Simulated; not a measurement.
# PtCdN6C6, a composed functional: a self-consistent calculation at fixed positions

Program: an electronic-structure code (development build), plane waves with its own PAW datasets. The cell is strained, with displaced atoms. It was generated, and needn't be a real material.

## Input

Lengths are in Å, energies in eV and positions fractional. Keys for the starting density, mixing and convergence are left out.

```yaml
crystal:
  lattice:
    - [-0.2760091, 5.85369741, 5.61996483]
    - [5.05913836, -0.06542156, 5.40937729]
    - [5.1350107, 5.71898222, -0.1412939]
  atoms:
    - { symbol: Pt, position: [0.00522809, 0.98516598, 0.00456183] }
    - { symbol: Cd, position: [0.49562557, 0.49060841, 0.49545043] }
    - { symbol: "N", position: [0.72834324, 0.70260751, 0.25936684] }
    - { symbol: "N", position: [0.29319158, 0.28482359, 0.7018645] }
    - { symbol: "N", position: [0.30132322, 0.70397982, 0.700837] }
    - { symbol: "N", position: [0.71028737, 0.28631929, 0.29143093] }
    - { symbol: "N", position: [0.71128849, 0.2771777, 0.71657964] }
    - { symbol: "N", position: [0.27493393, 0.70513245, 0.27986621] }
    - { symbol: C, position: [0.81434056, 0.82245352, 0.18408404] }
    - { symbol: C, position: [0.17837871, 0.20485143, 0.80772528] }
    - { symbol: C, position: [0.18548519, 0.81279876, 0.82923063] }
    - { symbol: C, position: [0.81578602, 0.17558113, 0.18223682] }
    - { symbol: C, position: [0.8110234, 0.20437578, 0.8211231] }
    - { symbol: C, position: [0.17063554, 0.80878792, 0.19837787] }
kpoints:
  mp_grid: { grid: [3, 3, 3], shift: [0.5, 0.0, 0.5] }
magnetization:
  spin_polarized: false
scf:
  occupations: { method: gaussian, width: 0.0161 }
  lower_state_search: "off"
hamiltonian:
  pseudopotentials: { kind: paw }
  xc:
    exchange: { pbe: { weight: 1.0, kappa: 0.881, mu: 0.1537 } }
    correlation: lyp
basis:
  ecutwfc: 420
```

## Result

- Free energy: -24365.1162 eV per cell, -1740.3654 eV per atom (its zero depends on the PAW datasets)
- Energy extrapolated to zero smearing: -24365.1162 eV per cell
- Valence electrons: 92
- k-points at the start of the run: 14
- Spin: not polarised

Electrons near each atom are the smooth valence density's integral over a sphere (radii in Å: Pt 1.40, Cd 1.40, N 1.02, C 1.06). The spheres may overlap, only waves up to 11 Å⁻¹ are summed, and the values aren't ionic charges.

| Atom | Electrons |
|---|---|
| Pt 1 | 17.79 |
| Cd 2 | 18.66 |
| N 3 | 5.26 |
| N 4 | 5.43 |
| N 5 | 5.12 |
| N 6 | 5.36 |
| N 7 | 5.14 |
| N 8 | 5.45 |
| C 9 | 4.68 |
| C 10 | 4.77 |
| C 11 | 4.57 |
| C 12 | 4.80 |
| C 13 | 4.36 |
| C 14 | 4.88 |

Long-wave Fourier components of the smooth valence density, as its integral over the cell times exp(-iG·r), in electrons:

| h k l | d, Å | Re | Im |
|---|---|---|---|
| 1 0 0 | 6.633 | 0.12 | -0.66 |
| 0 0 1 | 6.425 | 0.05 | -1.43 |
| 0 1 0 | 6.290 | -1.44 | -0.04 |
| 1 1 1 | 6.186 | 0.62 | -2.23 |
| 1 0 1 | 5.816 | 51.4 | 0.04 |
| 1 1 0 | 5.576 | 50.8 | 4.07 |
| 0 1 1 | 5.224 | 50.5 | 3.02 |
| 2 1 1 | 4.046 | 20.7 | 0.69 |
| 0 1 -1 | 4.004 | 19.4 | 3.17 |
| 1 -1 0 | 3.958 | 20.2 | -2.09 |
| 1 0 -1 | 3.942 | 20.7 | 2.56 |
| 1 1 2 | 3.819 | 20.4 | 3.16 |
| 1 2 1 | 3.695 | 19.8 | 4.15 |
| 2 0 1 | 3.527 | -2.89 | -1.98 |

This state isn't known to be the ground state.
